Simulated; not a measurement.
# Th4S4O4, r2SCAN: a self-consistent calculation at fixed positions

Program: an electronic-structure code (development build), plane waves with its own PAW datasets. The cell is strained, with displaced atoms. It was generated, and needn't be a real material.

## Input

Lengths are in Å, energies in eV and positions fractional. Keys for the starting density, mixing and convergence are left out.

```yaml
crystal:
  lattice:
    - [7.819198, -0.059381, 0.071927]
    - [-0.029691, 4.0089, -0.011091]
    - [0.061303, -0.018905, 6.82898]
  atoms:
    - { symbol: Th, position: [0.114602, 0.235069, 0.204191] }
    - { symbol: Th, position: [0.630405, 0.221438, 0.217606] }
    - { symbol: Th, position: [0.381693, 0.764555, 0.809814] }
    - { symbol: Th, position: [0.876493, 0.728642, 0.782509] }
    - { symbol: S, position: [0.114048, 0.267176, 0.660312] }
    - { symbol: S, position: [0.619598, 0.246617, 0.631888] }
    - { symbol: S, position: [0.379562, 0.729838, 0.380681] }
    - { symbol: S, position: [0.872562, 0.743607, 0.361823] }
    - { symbol: O, position: [0.386214, 0.274758, 0.997219] }
    - { symbol: O, position: [0.882181, 0.239955, 0.993402] }
    - { symbol: O, position: [0.129476, 0.752029, 0.995549] }
    - { symbol: O, position: [0.620395, 0.742155, 0.99237] }
kpoints:
  mp_grid: { grid: [3, 5, 3], shift: [0.0, 0.5, 0.0] }
magnetization:
  spin_polarized: false
scf:
  occupations: { method: fermi_dirac, width: 0.0167 }
  lower_state_search: "off"
hamiltonian:
  pseudopotentials: { kind: paw }
  xc: r2scan
total_charge: -1
basis:
  ecutwfc: 500
```

## Result

- Free energy: -58890.6098 eV per cell, -4907.5508 eV per atom (its zero depends on the PAW datasets)
- Energy extrapolated to zero smearing: -58890.6093 eV per cell
- Valence electrons: 97
- k-points at the start of the run: 23
- Spin: not polarised

Electrons near each atom are the smooth valence density's integral over a sphere (radii in Å: Th 1.40, S 1.32, O 0.95). The spheres may overlap, only waves up to 11 Å⁻¹ are summed, and the values aren't ionic charges.

| Atom | Electrons |
|---|---|
| Th 1 | 8.54 |
| Th 2 | 8.54 |
| Th 3 | 8.65 |
| Th 4 | 8.56 |
| S 5 | 5.53 |
| S 6 | 5.54 |
| S 7 | 5.47 |
| S 8 | 5.56 |
| O 9 | 5.78 |
| O 10 | 5.78 |
| O 11 | 5.79 |
| O 12 | 5.79 |

Long-wave Fourier components of the smooth valence density, as its integral over the cell times exp(-iG·r), in electrons:

| h k l | d, Å | Re | Im |
|---|---|---|---|
| 1 0 0 | 7.818 | 0.07 | 1.11 |
| 0 0 1 | 6.828 | 19.2 | 1.24 |
| 1 0 1 | 5.189 | 0.78 | -1.60 |
| 1 0 -1 | 5.097 | -0.58 | -1.60 |
| 0 1 0 | 4.008 | -0.26 | 0.09 |
| 2 0 0 | 3.909 | 3.09 | 0.05 |
| 1 -1 0 | 3.589 | -0.79 | 1.46 |
| 1 1 0 | 3.546 | 0.40 | -0.32 |
| 0 1 -1 | 3.465 | 9.10 | 1.38 |
| 0 1 1 | 3.449 | -8.53 | -1.45 |
| 2 0 1 | 3.419 | -7.57 | 0.55 |
| 0 0 2 | 3.414 | 0.88 | 2.32 |
| 2 0 -1 | 3.366 | 9.21 | -0.90 |
| 1 -1 1 | 3.194 | 1.24 | 0.76 |

This state isn't known to be the ground state.
